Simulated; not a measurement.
# Fe2Ti2O6, a composed functional: a self-consistent calculation at fixed positions

Program: an electronic-structure code (development build), plane waves with its own PAW datasets. The cell matches entry 9010912 of the Crystallography Open Database, at 1.046 times its volume per atom.

## Input

Lengths are in Å, energies in eV and positions fractional. Keys for the starting density, mixing and convergence are left out.

```yaml
crystal:
  lattice:
    - [2.58203767, 1.49074222, 4.76713545]
    - [-2.58203767, 1.49074222, 4.76713545]
    - [0.0, -2.98148444, 4.76713545]
  atoms:
    - { symbol: Fe, position: [0.35543, 0.35543, 0.35543] }
    - { symbol: Fe, position: [0.64457, 0.64457, 0.64457] }
    - { symbol: Ti, position: [0.14643, 0.14643, 0.14643] }
    - { symbol: Ti, position: [0.85357, 0.85357, 0.85357] }
    - { symbol: O, position: [0.56215, 0.95132, 0.22147] }
    - { symbol: O, position: [0.22147, 0.56215, 0.95132] }
    - { symbol: O, position: [0.95132, 0.22147, 0.56215] }
    - { symbol: O, position: [0.43785, 0.04868, 0.77853] }
    - { symbol: O, position: [0.77853, 0.43785, 0.04868] }
    - { symbol: O, position: [0.04868, 0.77853, 0.43785] }
kpoints:
  mp_grid: { grid: [4, 4, 4], shift: [0.0, 0.0, 0.0] }
magnetization:
  spin_polarized: false
scf:
  occupations: { method: fermi_dirac }
  lower_state_search: "off"
hamiltonian:
  pseudopotentials: { kind: paw }
  xc: { exchange: r2scan, correlation: pbe }
basis:
  ecutwfc: 500
```

## Result

- Free energy: -17397.2006 eV per cell, -1739.7201 eV per atom (its zero depends on the PAW datasets)
- Energy extrapolated to zero smearing: -17397.1977 eV per cell
- Valence electrons: 92
- k-points at the start of the run: 14
- Spin: not polarised

Electrons near each atom are the smooth valence density's integral over a sphere (radii in Å: Fe 1.40, Ti 1.40, O 0.95). The spheres may overlap, only waves up to 11 Å⁻¹ are summed, and the values aren't ionic charges.

| Atom | Electrons |
|---|---|
| Fe 1 | 15.34 |
| Fe 2 | 15.34 |
| Ti 3 | 11.71 |
| Ti 4 | 11.71 |
| O 5 | 5.75 |
| O 6 | 5.75 |
| O 7 | 5.75 |
| O 8 | 5.75 |
| O 9 | 5.75 |
| O 10 | 5.75 |

Long-wave Fourier components of the smooth valence density, as its integral over the cell times exp(-iG·r), in electrons:

| h k l | d, Å | Re | Im |
|---|---|---|---|
| 1 1 1 | 4.767 | 4.56 | 0.00 |
| 1 0 0 | 4.268 | -3.32 | 0.00 |
| 0 0 1 | 4.268 | -3.32 | 0.00 |
| 0 1 0 | 4.268 | -3.32 | 0.00 |
| 0 1 1 | 3.792 | -13.8 | 0.00 |
| 1 0 1 | 3.792 | -13.8 | 0.00 |
| 1 1 0 | 3.792 | -13.8 | 0.00 |
| 1 1 2 | 2.793 | -28.3 | 0.00 |
| 1 2 1 | 2.793 | -28.3 | 0.00 |
| 2 1 1 | 2.793 | -28.3 | 0.00 |
| 1 -1 0 | 2.582 | 21.7 | 0.00 |
| 0 1 -1 | 2.582 | 21.7 | 0.00 |
| 1 0 -1 | 2.582 | 21.7 | 0.00 |
| 1 2 2 | 2.410 | 0.93 | 0.00 |

This state isn't known to be the ground state.
